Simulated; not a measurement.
# Cu2La2Sb3, r2SCAN: a self-consistent calculation at fixed positions

Program: an electronic-structure code (development build), plane waves with its own PAW datasets. The cell is a crystal's, with a point defect. It was generated, and needn't be a real material.

## Input

Lengths are in Å, energies in eV and positions fractional. Keys for the starting density, mixing and convergence are left out.

```yaml
crystal:
  lattice:
    - [4.294391, -0.005459, 0.016946]
    - [-0.005459, 4.212001, 0.01596]
    - [0.042974, 0.040474, 10.906447]
  atoms:
    - { symbol: Cu, position: [0.840179, 0.365078, 0.480539], spin: 1.0 }
    - { symbol: Cu, position: [0.29343, 0.729961, 0.522989], spin: -1.0 }
    - { symbol: La, position: [0.249268, 0.2299, 0.219052], spin: 0.0 }
    - { symbol: La, position: [0.715015, 0.757804, 0.747997], spin: 0.0 }
    - { symbol: Sb, position: [0.779134, 0.323322, 0.989922], spin: 0.0 }
    - { symbol: Sb, position: [0.212809, 0.907556, 0.985611], spin: 0.0 }
    - { symbol: Sb, position: [0.802722, 0.701603, 0.307951], spin: 0.0 }
kpoints:
  mp_grid: { grid: [4, 4, 2], shift: [0.5, 0.5, 0.5] }
magnetization:
  spin_polarized: true
scf:
  occupations: { method: cold, width: 0.0349 }
hamiltonian:
  pseudopotentials: { kind: paw }
  xc: r2scan
basis:
  ecutwfc: 500
```

## Result

- Free energy: -45290.0736 eV per cell, -6470.0105 eV per atom (its zero depends on the PAW datasets)
- Energy extrapolated to zero smearing: -45290.0739 eV per cell
- Valence electrons: 105
- k-points at the start of the run: 16
- Spin: collinear, with every site's spin moment under 0.01 μB

Electrons near each atom are the smooth valence density's integral over a sphere (radii in Å: Cu 1.40, La 1.40, Sb 1.40). The spheres may overlap, only waves up to 11 Å⁻¹ are summed, and the values aren't ionic charges.

| Atom | Electrons |
|---|---|
| Cu 1 | 18.41 |
| Cu 2 | 18.18 |
| La 3 | 8.31 |
| La 4 | 8.10 |
| Sb 5 | 13.31 |
| Sb 6 | 13.34 |
| Sb 7 | 13.34 |

Long-wave Fourier components of the smooth valence density, as its integral over the cell times exp(-iG·r), in electrons:

| h k l | d, Å | Re | Im |
|---|---|---|---|
| 0 0 1 | 10.906 | -11.6 | -10.6 |
| 0 0 2 | 5.453 | 34.0 | 8.23 |
| 1 0 0 | 4.294 | 11.5 | 8.60 |
| 0 1 0 | 4.212 | -10.9 | 10.8 |
| 1 0 1 | 4.006 | 1.28 | -8.80 |
| 1 0 -1 | 3.985 | -3.50 | 3.16 |
| 0 1 1 | 3.939 | 12.7 | -8.32 |
| 0 1 -1 | 3.919 | 23.5 | -16.5 |
| 0 0 3 | 3.635 | -2.73 | 9.87 |
| 1 0 2 | 3.387 | -8.35 | -2.59 |
| 1 0 -2 | 3.361 | 21.4 | -14.4 |
| 0 1 2 | 3.345 | -7.29 | -10.4 |
| 0 1 -2 | 3.321 | -5.94 | -4.00 |
| 1 -1 0 | 3.011 | -24.6 | -12.3 |

This state isn't known to be the ground state.
